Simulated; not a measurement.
# In2ZnTe4, ωPBEh: a self-consistent calculation at fixed positions

Program: an electronic-structure code (development build), plane waves with its own PAW datasets. The cell matches entry 1537378 of the Crystallography Open Database, at 1.047 times its volume per atom.

## Input

Lengths are in Å, energies in eV and positions fractional. Keys for the starting density, mixing and convergence are left out.

```yaml
crystal:
  lattice:
    - [0.0, 6.217068, 0.0]
    - [6.217068, 0.0, 0.0]
    - [3.108534, 3.108534, -6.215037]
  atoms:
    - { symbol: In, position: [0.5, 0.5, 0.0] }
    - { symbol: In, position: [0.75, 0.25, 0.5] }
    - { symbol: Zn, position: [0.0, 0.0, 0.0] }
    - { symbol: Te, position: [0.375, 0.375, 0.75] }
    - { symbol: Te, position: [0.625, 0.125, 0.25] }
    - { symbol: Te, position: [0.875, 0.875, 0.75] }
    - { symbol: Te, position: [0.125, 0.625, 0.25] }
kpoints:
  mp_grid: { grid: [2, 2, 2], shift: [0, 0, 0] }
magnetization:
  spin_polarized: false
scf:
  occupations: { method: fermi_dirac }
hamiltonian:
  pseudopotentials: { kind: paw }
  xc: wpbeh
basis:
  ecutwfc: 420
```

## Result

The hybrid ran on the mesh above. Its free energy and density were then corrected to a 3×3×3 mesh, by adding the change that a PBE run showed between the two meshes.

- Free energy: -42443.1196 eV per cell, -6063.3028 eV per atom (its zero depends on the PAW datasets)
- Valence electrons: 102
- k-points at the start of the run: 4
- Spin: not polarised

Electrons near each atom are the smooth valence density's integral over a sphere (radii in Å: In 1.40, Zn 1.40, Te 1.40). The spheres may overlap, only waves up to 11 Å⁻¹ are summed, and the values aren't ionic charges.

| Atom | Electrons |
|---|---|
| In 1 | 11.60 |
| In 2 | 11.60 |
| Zn 3 | 11.15 |
| Te 4 | 14.19 |
| Te 5 | 14.19 |
| Te 6 | 14.19 |
| Te 7 | 14.19 |

Long-wave Fourier components of the smooth valence density, as its integral over the cell times exp(-iG·r), in electrons:

| h k l | d, Å | Re | Im |
|---|---|---|---|
| 0 0 1 | 6.215 | 10.8 | 0.00 |
| 0 1 0 | 5.560 | -0.14 | -10.6 |
| 0 1 1 | 5.560 | -0.14 | 10.6 |
| 1 0 0 | 5.560 | -0.14 | 10.6 |
| 1 0 1 | 5.560 | -0.14 | -10.6 |
| 1 1 1 | 4.396 | 9.70 | 0.00 |
| 1 -1 0 | 4.396 | 9.70 | 0.00 |
| 1 1 0 | 3.589 | 26.5 | 43.3 |
| 1 1 2 | 3.589 | 26.5 | -43.3 |
| 1 -1 1 | 3.589 | 26.5 | 43.3 |
| 1 -1 -1 | 3.589 | 26.5 | -43.3 |
| 0 1 2 | 3.448 | 0.66 | -8.24 |
| 0 1 -1 | 3.448 | 0.66 | 8.24 |
| 1 0 2 | 3.448 | 0.66 | 8.24 |

This state isn't known to be the ground state.
